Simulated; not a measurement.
# Zn3Ag3F9, revPBE: a self-consistent calculation at fixed positions

Program: an electronic-structure code (development build), plane waves with its own PAW datasets. The cell is a slab in vacuum. It was generated, and needn't be a real material.

## Input

Lengths are in Å, energies in eV and positions fractional. Keys for the starting density, mixing and convergence are left out.

```yaml
crystal:
  lattice:
    - [5.449847, 0.0, 0.0]
    - [2.689349, -4.72739, 0.0]
    - [0.0, 0.0, 22.61084501]
  atoms:
    - { symbol: Zn, position: [0.749199, 0.743773, 0.42736345] }
    - { symbol: Zn, position: [0.08277, 0.071237, 0.52838868] }
    - { symbol: Zn, position: [0.397655, 0.415709, 0.6240742] }
    - { symbol: Ag, position: [0.064214, 0.104425, 0.37903232] }
    - { symbol: Ag, position: [0.436189, 0.407281, 0.47576525] }
    - { symbol: Ag, position: [0.74268, 0.746311, 0.57563297] }
    - { symbol: F, position: [0.567532, 0.592957, 0.37964902] }
    - { symbol: F, position: [0.907482, 0.933544, 0.47665496] }
    - { symbol: F, position: [0.249369, 0.255187, 0.57681801] }
    - { symbol: F, position: [0.082037, 0.586487, 0.38124617] }
    - { symbol: F, position: [0.420626, 0.906147, 0.47774551] }
    - { symbol: F, position: [0.739116, 0.241878, 0.57642597] }
    - { symbol: F, position: [0.580774, 0.078412, 0.3759258] }
    - { symbol: F, position: [0.917501, 0.409943, 0.47415248] }
    - { symbol: F, position: [0.239729, 0.728606, 0.57723831] }
kpoints:
  mp_grid: { grid: [4, 4, 1], shift: [0.5, 0.5, 0.0] }
magnetization:
  spin_polarized: false
scf:
  occupations: { method: fermi_dirac }
  lower_state_search: "off"
hamiltonian:
  pseudopotentials: { kind: paw }
  xc: revpbe
efield:
  axis: 3
  dipole_correction: true
  amplitude: -0.074
basis:
  ecutwfc: 420
```

## Result

- Free energy: -40041.1305 eV per cell, -2669.4087 eV per atom (its zero depends on the PAW datasets)
- Energy extrapolated to zero smearing: -40041.0026 eV per cell
- Valence electrons: 156
- k-points at the start of the run: 8
- Spin: not polarised

Electrons near each atom are the smooth valence density's integral over a sphere (radii in Å: Zn 1.40, Ag 1.40, F 0.96). The spheres may overlap, only waves up to 11 Å⁻¹ are summed, and the values aren't ionic charges.

| Atom | Electrons |
|---|---|
| Zn 1 | 12.39 |
| Zn 2 | 12.10 |
| Zn 3 | 11.96 |
| Ag 4 | 17.59 |
| Ag 5 | 17.73 |
| Ag 6 | 17.71 |
| F 7 | 6.64 |
| F 8 | 6.76 |
| F 9 | 6.77 |
| F 10 | 6.65 |
| F 11 | 6.75 |
| F 12 | 6.73 |
| F 13 | 6.62 |
| F 14 | 6.75 |
| F 15 | 6.76 |

Long-wave Fourier components of the smooth valence density, as its integral over the cell times exp(-iG·r), in electrons:

| h k l | d, Å | Re | Im |
|---|---|---|---|
| 0 0 1 | 22.611 | -134 | -9.93 |
| 0 0 2 | 11.305 | 79.7 | 12.3 |
| 0 0 3 | 7.537 | -18.4 | -4.99 |
| 0 0 4 | 5.653 | -23.8 | -6.95 |
| 1 0 0 | 4.737 | -0.85 | 2.32 |
| 0 1 0 | 4.727 | -1.34 | -1.80 |
| 1 1 0 | 4.706 | 0.81 | 0.79 |
| 1 0 1 | 4.636 | 3.25 | -11.7 |
| 1 0 -1 | 4.636 | -1.85 | 5.74 |
| 0 1 1 | 4.627 | 0.26 | -7.96 |
| 0 1 -1 | 4.627 | 1.37 | 9.13 |
| 1 1 1 | 4.607 | -10.5 | -0.41 |
| 1 1 -1 | 4.607 | 9.68 | -0.10 |
| 0 0 5 | 4.522 | 35.0 | 14.4 |

This state isn't known to be the ground state.
